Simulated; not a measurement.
# BaMg2Li2Si2, PBE: a self-consistent calculation at fixed positions

Program: an electronic-structure code (development build), plane waves with its own PAW datasets. The cell matches entry 8101152 of the Crystallography Open Database, at 0.991 times its volume per atom.

## Input

Lengths are in Å, energies in eV and positions fractional. Keys for the starting density, mixing and convergence are left out.

```yaml
crystal:
  lattice:
    - [2.282361, 3.953162, 0.0]
    - [-2.282361, 3.953162, 0.0]
    - [-2.282361, 1.317717, 8.658815]
  atoms:
    - { symbol: Ba, position: [0.0, 0.0, 0.0] }
    - { symbol: Mg, position: [0.86439, 0.27122, 0.59317] }
    - { symbol: Mg, position: [0.13561, 0.72878, 0.40683] }
    - { symbol: Li, position: [0.42941, 0.14118, 0.28823] }
    - { symbol: Li, position: [0.57059, 0.85882, 0.71177] }
    - { symbol: Si, position: [0.7579, 0.4842, 0.2737] }
    - { symbol: Si, position: [0.2421, 0.5158, 0.7263] }
kpoints:
  mp_grid: { grid: [5, 5, 2], shift: [0.0, 0.0, 0.5] }
magnetization:
  spin_polarized: false
scf:
  occupations: { method: fermi_dirac }
  lower_state_search: "off"
hamiltonian:
  pseudopotentials: { kind: paw }
  xc: pbe
basis:
  ecutwfc: 420
```

## Result

- Free energy: -11480.3863 eV per cell, -1640.0552 eV per atom (its zero depends on the PAW datasets)
- Energy extrapolated to zero smearing: -11480.3665 eV per cell
- Valence electrons: 44
- k-points at the start of the run: 15
- Spin: not polarised

Electrons near each atom are the smooth valence density's integral over a sphere (radii in Å: Ba 1.40, Mg 1.40, Li 1.40, Si 1.40). The spheres may overlap, only waves up to 11 Å⁻¹ are summed, and the values aren't ionic charges.

| Atom | Electrons |
|---|---|
| Ba 1 | 7.36 |
| Mg 2 | 8.96 |
| Mg 3 | 8.96 |
| Li 4 | 2.81 |
| Li 5 | 2.81 |
| Si 6 | 3.20 |
| Si 7 | 3.20 |

Long-wave Fourier components of the smooth valence density, as its integral over the cell times exp(-iG·r), in electrons:

| h k l | d, Å | Re | Im |
|---|---|---|---|
| 0 0 1 | 8.659 | -9.54 | 0.00 |
| 0 0 2 | 4.329 | 3.45 | 0.00 |
| 1 0 0 | 3.908 | 11.8 | 0.00 |
| 1 1 0 | 3.908 | 11.8 | 0.00 |
| 0 1 1 | 3.908 | 11.8 | 0.00 |
| 1 0 -1 | 3.782 | 1.63 | 0.00 |
| 1 1 1 | 3.782 | 1.63 | 0.00 |
| 0 1 0 | 3.782 | 1.63 | 0.00 |
| 1 0 1 | 3.377 | -8.01 | 0.00 |
| 0 1 2 | 3.377 | -8.01 | 0.00 |
| 1 1 -1 | 3.377 | -8.01 | 0.00 |
| 1 0 -2 | 3.146 | 0.30 | 0.00 |
| 1 1 2 | 3.146 | 0.30 | 0.00 |
| 0 1 -1 | 3.146 | 0.31 | 0.00 |

This state isn't known to be the ground state.
